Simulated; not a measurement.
# Zr2, a composed functional: a self-consistent calculation at fixed positions

Program: an electronic-structure code (development build), plane waves with its own PAW datasets. The cell is a crystal's, with a point defect. It was generated, and needn't be a real material.

## Input

Lengths are in Å, energies in eV and positions fractional. Keys for the starting density, mixing and convergence are left out.

```yaml
crystal:
  lattice:
    - [0.010957, 3.167222, -0.005646]
    - [3.174215, 0.010957, -0.041298]
    - [1.668936, 1.599527, -5.846324]
  atoms:
    - { symbol: Zr, position: [0.334144, 0.342312, 0.307066] }
    - { symbol: Zr, position: [0.725469, 0.733572, 0.657045] }
kpoints:
  mp_grid: { grid: [6, 6, 3], shift: [0.0, 0.5, 0.5] }
magnetization:
  spin_polarized: false
scf:
  occupations: { method: fermi_dirac }
  lower_state_search: "off"
hamiltonian:
  pseudopotentials: { kind: paw }
  xc:
    exchange: { pbe: { weight: 1.0, kappa: 0.678, mu: 0.255 } }
    correlation: { pbe: { weight: 1.0, beta: 0.0427 } }
basis:
  ecutwfc: 420
```

## Result

- Free energy: -8422.2606 eV per cell, -4211.1303 eV per atom (its zero depends on the PAW datasets)
- Energy extrapolated to zero smearing: -8422.2367 eV per cell
- Valence electrons: 24
- k-points at the start of the run: 54
- Spin: not polarised

Electrons near each atom are the smooth valence density's integral over a sphere (radii in Å: Zr 1.40). The spheres may overlap, only waves up to 11 Å⁻¹ are summed, and the values aren't ionic charges.

| Atom | Electrons |
|---|---|
| Zr 1 | 10.08 |
| Zr 2 | 10.08 |

Long-wave Fourier components of the smooth valence density, as its integral over the cell times exp(-iG·r), in electrons:

| h k l | d, Å | Re | Im |
|---|---|---|---|
| 0 0 1 | 5.821 | -8.88 | -1.01 |
| 0 1 1 | 3.082 | -8.20 | 1.04 |
| 1 0 1 | 3.059 | -8.17 | 0.61 |
| 1 0 0 | 3.053 | -3.84 | 0.73 |
| 0 1 0 | 3.042 | -3.77 | 0.92 |
| 0 0 2 | 2.911 | -6.25 | -1.43 |
| 0 1 2 | 2.489 | 8.92 | -0.12 |
| 1 0 2 | 2.458 | 8.75 | 0.33 |
| 1 0 -1 | 2.450 | 8.50 | -2.63 |
| 0 1 -1 | 2.426 | 8.23 | -3.02 |
| 1 1 1 | 2.249 | 6.93 | -2.24 |
| 1 -1 0 | 2.234 | 7.85 | 0.40 |
| 1 1 2 | 2.113 | -0.27 | 0.06 |
| 1 -1 -1 | 2.097 | -3.05 | 0.19 |

This state isn't known to be the ground state.
